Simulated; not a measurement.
# As4Mn4Rb4, a composed functional: a self-consistent calculation at fixed positions

Program: an electronic-structure code (development build), plane waves with its own PAW datasets. The cell is a slab in vacuum. It was generated, and needn't be a real material.

## Input

Lengths are in Å, energies in eV and positions fractional. Keys for the starting density, mixing and convergence are left out.

```yaml
crystal:
  lattice:
    - [4.353397, 0.0, 0.0]
    - [0.126276, -4.298921, 0.0]
    - [0.0, 0.0, 31.15791035]
  atoms:
    - { symbol: As, position: [0.435545, 0.969526, 0.27280392] }
    - { symbol: As, position: [0.443336, 0.927526, 0.52645462] }
    - { symbol: As, position: [0.03176, 0.430177, 0.42185681] }
    - { symbol: As, position: [0.954975, 0.350099, 0.67015467] }
    - { symbol: Mn, position: [0.965469, 0.030977, 0.48060747], spin: 4.5 }
    - { symbol: Mn, position: [0.984892, 0.898087, 0.71832141], spin: 4.5 }
    - { symbol: Mn, position: [0.549187, 0.462019, 0.46901032], spin: 4.5 }
    - { symbol: Mn, position: [0.412603, 0.352181, 0.72719608], spin: 4.5 }
    - { symbol: Rb, position: [0.478326, 0.050099, 0.38152509] }
    - { symbol: Rb, position: [0.372945, 0.92491, 0.63076169] }
    - { symbol: Rb, position: [0.016924, 0.460088, 0.31099626] }
    - { symbol: Rb, position: [0.962502, 0.424376, 0.56594853] }
kpoints:
  mp_grid: { grid: [4, 4, 1], shift: [0.0, 0.0, 0.0] }
magnetization:
  spin_polarized: true
scf:
  occupations: { method: gaussian, width: 0.0313 }
hamiltonian:
  pseudopotentials: { kind: paw }
  xc: { exchange: pbe, correlation: pbe }
efield:
  axis: 3
  dipole_correction: true
basis:
  ecutwfc: 420
```

## Result

- Free energy: -48085.2611 eV per cell, -4007.1051 eV per atom (its zero depends on the PAW datasets)
- Energy extrapolated to zero smearing: -48085.2604 eV per cell
- Valence electrons: 156
- k-points at the start of the run: 10
- Spin: collinear
- Total spin moment of the cell: about -2.0 μB

Electrons near each atom are the smooth valence density's integral over a sphere (radii in Å: As 1.40, Mn 1.40, Rb 1.40). The spheres may overlap, only waves up to 11 Å⁻¹ are summed, and the values aren't ionic charges. The spin moments are the program's own, from other spheres that don't overlap.

| Atom | Electrons | Spin moment, μB |
|---|---|---|
| As 1 | 13.75 | -1.12 |
| As 2 | 14.13 | 0.00 |
| As 3 | 14.18 | -0.02 |
| As 4 | 14.19 | 0.00 |
| Mn 5 | 14.12 | -3.73 |
| Mn 6 | 13.96 | 3.88 |
| Mn 7 | 14.08 | 3.75 |
| Mn 8 | 13.82 | -4.09 |
| Rb 9 | 7.56 | -0.01 |
| Rb 10 | 7.57 | 0.01 |
| Rb 11 | 7.52 | -0.06 |
| Rb 12 | 7.54 | -0.01 |

Long-wave Fourier components of the smooth valence density, as the integral over the cell of the density times exp(-iG·r), in electrons:

| h k l | d, Å | Re | Im |
|---|---|---|---|
| 0 0 1 | 31.158 | -95.9 | 14.3 |
| 0 0 2 | 15.579 | -0.01 | -1.94 |
| 0 0 3 | 10.386 | 11.3 | -23.6 |
| 0 0 4 | 7.790 | 39.9 | 30.5 |
| 0 0 5 | 6.232 | -47.8 | -14.4 |
| 0 0 6 | 5.193 | -0.67 | -0.62 |
| 0 0 7 | 4.451 | 25.4 | 1.28 |
| 1 0 0 | 4.351 | 4.82 | -11.3 |
| 1 0 1 | 4.310 | -5.44 | 16.2 |
| 1 0 -1 | 4.310 | -4.58 | -11.8 |
| 0 1 0 | 4.299 | 7.25 | -18.5 |
| 0 1 1 | 4.259 | 4.55 | 6.85 |
| 0 1 -1 | 4.259 | -7.01 | 15.9 |
| 1 0 2 | 4.191 | -1.24 | 5.57 |

This state isn't known to be the ground state.
